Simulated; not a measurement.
# Co2N2, r2SCAN with spin-orbit coupling: a self-consistent calculation at fixed positions

Program: an electronic-structure code (development build), plane waves with its own PAW datasets. The cell is a known structure type with other elements put in, at an estimated volume. It was generated, and needn't be a real material.

## Input

Lengths are in Å, energies in eV and positions fractional. Keys for the starting density, mixing and convergence are left out.

```yaml
crystal:
  lattice:
    - [2.158148, 2.158148, 4.316296]
    - [-2.158148, 2.158148, 0.0]
    - [2.158148, 2.158148, 0.0]
  atoms:
    - { symbol: Co, position: [0.0, 0.0, 0.0], spin: 3, spin_axis: [0.70711, 0.70711, 0.0] }
    - { symbol: Co, position: [0.5, 0.5, 0.0], spin: -3, spin_axis: [0.70711, 0.70711, 0.0] }
    - { symbol: "N", position: [0.25, 0.0, 0.25] }
    - { symbol: "N", position: [0.75, 0.5, 0.25] }
kpoints:
  mp_grid: { grid: [4, 6, 7], shift: [0.0, 0.5, 0.0] }
magnetization:
  noncollinear: true
  spin_orbit: true
scf:
  occupations: { method: fermi_dirac }
hamiltonian:
  pseudopotentials: { kind: paw_fr }
  xc: r2scan
basis:
  ecutwfc: 500
```

## Result

- Free energy: -11029.4606 eV per cell, -2757.3652 eV per atom (its zero depends on the PAW datasets)
- Energy extrapolated to zero smearing: -11029.4215 eV per cell
- Valence electrons: 44
- k-points at the start of the run: 45
- Spin: spinor wavefunctions
- Total spin moment of the cell: about (0.0, 0.0, 0.0) μB

Electrons near each atom are the smooth valence density's integral over a sphere (radii in Å: Co 1.39, N 1.02). The spheres may overlap, only waves up to 11 Å⁻¹ are summed, and the values aren't ionic charges. The spin moments are the program's own, under a smooth weight round each atom that overlaps its neighbours', so an atom can show some of a neighbour's spin and they needn't add up to the total.

| Atom | Electrons | Spin moment (x, y, z), μB |
|---|---|---|
| Co 1 | 17.65 | 0.97, 0.97, 0.00 |
| Co 2 | 17.65 | -0.97, -0.97, 0.00 |
| N 3 | 5.01 | 0.00, 0.00, 0.00 |
| N 4 | 5.01 | 0.00, 0.00, 0.00 |

Long-wave Fourier components of the smooth valence density, as its integral over the cell times exp(-iG·r), in electrons:

| h k l | d, Å | Re | Im |
|---|---|---|---|
| 0 0 1 | 2.492 | 22.5 | -5.71 |
| 1 1 0 | 2.492 | 22.5 | -5.71 |
| 1 -1 0 | 2.492 | 22.5 | -5.71 |
| 2 0 1 | 2.492 | 22.5 | 5.71 |
| 1 1 1 | 2.158 | 15.7 | 0.00 |
| 1 -1 1 | 2.158 | 15.7 | 0.00 |
| 2 0 0 | 2.158 | 15.7 | 0.00 |
| 0 2 0 | 1.526 | 16.6 | 0.00 |
| 1 1 -1 | 1.526 | 16.6 | 0.00 |
| 1 -1 -1 | 1.526 | 16.6 | 0.00 |
| 2 0 2 | 1.526 | 16.6 | 0.00 |
| 3 1 1 | 1.526 | 16.6 | 0.00 |
| 3 -1 1 | 1.526 | 16.6 | 0.00 |
| 0 2 1 | 1.301 | 11.6 | -1.19 |

This state isn't known to be the ground state.
